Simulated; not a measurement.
# Yb2Ir4, r2SCAN: a self-consistent calculation at fixed positions

Program: an electronic-structure code (development build), plane waves with its own PAW datasets. The cell is a known structure type with other elements put in, at an estimated volume. It was generated, and needn't be a real material.

## Input

Lengths are in Å, energies in eV and positions fractional. Keys for the starting density, mixing and convergence are left out.

```yaml
crystal:
  lattice:
    - [0.0, 3.771831, 3.771831]
    - [3.771831, 0.0, 3.771831]
    - [3.771831, 3.771831, 0.0]
  atoms:
    - { symbol: Yb, position: [0.0, 0.0, 0.0] }
    - { symbol: Yb, position: [0.25, 0.25, 0.25] }
    - { symbol: Ir, position: [0.625, 0.625, 0.625] }
    - { symbol: Ir, position: [0.125, 0.625, 0.625] }
    - { symbol: Ir, position: [0.625, 0.625, 0.125] }
    - { symbol: Ir, position: [0.625, 0.125, 0.625] }
kpoints:
  mp_grid: { grid: [4, 4, 4], shift: [0.0, 0.0, 0.0] }
magnetization:
  spin_polarized: false
scf:
  occupations: { method: gaussian, width: 0.0346 }
  lower_state_search: standard
hamiltonian:
  pseudopotentials: { kind: paw }
  xc: r2scan
basis:
  ecutwfc: 500
```

## Result

- Free energy: -75410.8598 eV per cell, -12568.4766 eV per atom (its zero depends on the PAW datasets)
- Energy extrapolated to zero smearing: -75410.8545 eV per cell
- Valence electrons: 116
- k-points at the start of the run: 8
- Spin: not polarised

Electrons near each atom are the smooth valence density's integral over a sphere (radii in Å: Yb 1.40, Ir 1.40). The spheres may overlap, only waves up to 11 Å⁻¹ are summed, and the values aren't ionic charges.

| Atom | Electrons |
|---|---|
| Yb 1 | 22.10 |
| Yb 2 | 22.10 |
| Ir 3 | 16.15 |
| Ir 4 | 16.15 |
| Ir 5 | 16.15 |
| Ir 6 | 16.15 |

Long-wave Fourier components of the smooth valence density, as its integral over the cell times exp(-iG·r), in electrons:

| h k l | d, Å | Re | Im |
|---|---|---|---|
| 0 0 1 | 4.355 | 1.11 | -1.11 |
| 0 1 0 | 4.355 | 1.11 | -1.11 |
| 1 0 0 | 4.355 | 1.11 | -1.11 |
| 1 1 1 | 4.355 | 1.11 | 1.11 |
| 0 1 -1 | 2.667 | 30.3 | 0.00 |
| 1 0 -1 | 2.667 | 30.3 | 0.00 |
| 1 1 2 | 2.667 | 30.3 | 0.00 |
| 1 2 1 | 2.667 | 30.3 | 0.00 |
| 1 -1 0 | 2.667 | 30.3 | 0.00 |
| 2 1 1 | 2.667 | 30.3 | 0.00 |
| 0 1 2 | 2.275 | 23.5 | 23.5 |
| 0 2 1 | 2.275 | 23.5 | 23.5 |
| 1 0 2 | 2.275 | 23.5 | 23.5 |
| 1 1 -1 | 2.275 | 23.5 | -23.5 |

This state isn't known to be the ground state.
